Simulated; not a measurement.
# BaTiO3, LDA with spin-orbit coupling: a self-consistent calculation at fixed positions

Program: an electronic-structure code (development build), plane waves with its own PAW datasets. The cell matches entry 9014230 of the Crystallography Open Database, at 0.970 times its volume per atom.

## Input

Lengths are in Å, energies in eV and positions fractional. Keys for the starting density, mixing and convergence are left out.

```yaml
crystal:
  lattice:
    - [3.96273249, 0.0, 0.0]
    - [0.01106588, 3.96271269, 0.0]
    - [0.01106588, 0.01103618, 3.96270279]
  atoms:
    - { symbol: Ba, position: [0.0, 0.0, 0.0] }
    - { symbol: Ti, position: [0.488, 0.488, 0.488], spin: 1, spin_axis: [0.00279, 0.00278, 0.99999] }
    - { symbol: O, position: [0.5116, 0.5116, 0.0195] }
    - { symbol: O, position: [0.0195, 0.5116, 0.5116] }
    - { symbol: O, position: [0.5116, 0.0195, 0.5116] }
kpoints:
  mp_grid: { grid: [5, 5, 5], shift: [0.0, 0.0, 0.0] }
magnetization:
  noncollinear: true
  spin_orbit: true
scf:
  occupations: { method: fermi_dirac }
hamiltonian:
  pseudopotentials: { kind: paw_fr }
  xc: lda
basis:
  ecutwfc: 420
```

## Result

- Free energy: -9909.1335 eV per cell, -1981.8267 eV per atom (its zero depends on the PAW datasets)
- Energy extrapolated to zero smearing: -9909.1335 eV per cell
- Valence electrons: 40
- k-points at the start of the run: 125
- Spin: spinor wavefunctions, with every site's spin moment under 0.01 μB

Electrons near each atom are the smooth valence density's integral over a sphere (radii in Å: Ba 1.40, Ti 1.40, O 0.95). The spheres may overlap, only waves up to 11 Å⁻¹ are summed, and the values aren't ionic charges.

| Atom | Electrons |
|---|---|
| Ba 1 | 7.46 |
| Ti 2 | 12.13 |
| O 3 | 5.70 |
| O 4 | 5.70 |
| O 5 | 5.70 |

Long-wave Fourier components of the smooth valence density, as its integral over the cell times exp(-iG·r), in electrons:

| h k l | d, Å | Re | Im |
|---|---|---|---|
| 0 0 1 | 3.963 | -8.51 | -0.55 |
| 1 0 0 | 3.963 | -8.51 | -0.55 |
| 0 1 0 | 3.963 | -8.51 | -0.55 |
| 1 0 1 | 2.806 | 5.56 | 2.11 |
| 0 1 1 | 2.806 | 5.56 | 2.11 |
| 1 1 0 | 2.806 | 5.56 | 2.11 |
| 1 0 -1 | 2.798 | 5.49 | 0.00 |
| 1 -1 0 | 2.798 | 5.49 | 0.00 |
| 0 1 -1 | 2.798 | 5.49 | 0.00 |
| 1 1 1 | 2.294 | 6.64 | -4.18 |
| 1 -1 -1 | 2.286 | 6.80 | 1.40 |
| 1 1 -1 | 2.286 | 6.80 | -1.40 |
| 1 -1 1 | 2.286 | 6.80 | -1.40 |
| 0 0 2 | 1.981 | 14.3 | -0.91 |

This state isn't known to be the ground state.
